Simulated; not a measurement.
# MgAl4C2, B3LYP: a self-consistent calculation at fixed positions

Program: an electronic-structure code (development build), plane waves with its own PAW datasets. The system is an isolated atom, molecule or cluster in a periodic box.

## Input

Lengths are in Å, energies in eV and positions fractional. Keys for the starting density, mixing and convergence are left out.

```yaml
crystal:
  lattice:
    - [13.396787, 0.0, 0.0]
    - [0.0, 14.592436, 0.0]
    - [0.0, 0.0, 14.581006]
  atoms:
    - { symbol: Mg, position: [0.601578799, 0.608584044, 0.575848142] }
    - { symbol: Al, position: [0.398421201, 0.532277551, 0.573658097] }
    - { symbol: C, position: [0.44006853, 0.63422392, 0.487383598] }
    - { symbol: Al, position: [0.532255, 0.581188392, 0.38360137] }
    - { symbol: C, position: [0.522572756, 0.467621717, 0.633937202] }
    - { symbol: Al, position: [0.437826924, 0.36577608, 0.554956187] }
    - { symbol: Al, position: [0.575488073, 0.419252157, 0.366062798] }
kpoints:
  mp_grid: { grid: [1, 1, 1], shift: [0, 0, 0] }
magnetization:
  spin_polarized: true
scf:
  occupations: { method: cold, width: 0.0426 }
hamiltonian:
  pseudopotentials: { kind: paw }
  xc: b3lyp
total_charge: -1
basis:
  ecutwfc: 420
```

## Result

- Free energy: -4586.4252 eV per cell, -655.2036 eV per atom (its zero depends on the PAW datasets)
- Energy extrapolated to zero smearing: -4586.4252 eV per cell
- Valence electrons: 31
- k-points at the start of the run: 1
- Spin: collinear
- Total spin moment of the cell: about 1.0 μB

Electrons near each atom are the smooth valence density's integral over a sphere (radii in Å: Mg 1.40, Al 1.40, C 1.06). The spheres may overlap, only waves up to 11 Å⁻¹ are summed, and the values aren't ionic charges. The spin moments are the program's own, from other spheres that don't overlap.

| Atom | Electrons | Spin moment, μB |
|---|---|---|
| Mg 1 | 8.76 | 0.05 |
| Al 2 | 2.22 | 0.00 |
| C 3 | 3.43 | 0.38 |
| Al 4 | 2.00 | -0.01 |
| C 5 | 3.36 | 0.38 |
| Al 6 | 1.85 | 0.02 |
| Al 7 | 1.74 | -0.09 |

Long-wave Fourier components of the smooth valence density, as its integral over the cell times exp(-iG·r), in electrons:

| h k l | d, Å | Re | Im |
|---|---|---|---|
| 0 1 0 | 14.592 | -24.1 | 6.74 |
| 0 0 1 | 14.581 | -24.9 | 5.40 |
| 1 0 0 | 13.397 | -25.8 | 4.00 |
| 0 1 1 | 10.314 | 17.5 | -11.1 |
| 0 1 -1 | 10.314 | 20.6 | -1.87 |
| 1 1 0 | 9.869 | 17.7 | -8.82 |
| 1 -1 0 | 9.869 | 22.5 | 2.07 |
| 1 0 1 | 9.865 | 19.8 | -7.25 |
| 1 0 -1 | 9.865 | 21.6 | 1.70 |
| 1 1 1 | 8.173 | -12.1 | 9.61 |
| 1 1 -1 | 8.173 | -15.3 | 5.75 |
| 1 -1 1 | 8.173 | -18.3 | 2.96 |
| 1 -1 -1 | 8.173 | -17.7 | -8.75 |
| 0 2 0 | 7.296 | 9.06 | -9.79 |

This state isn't known to be the ground state.
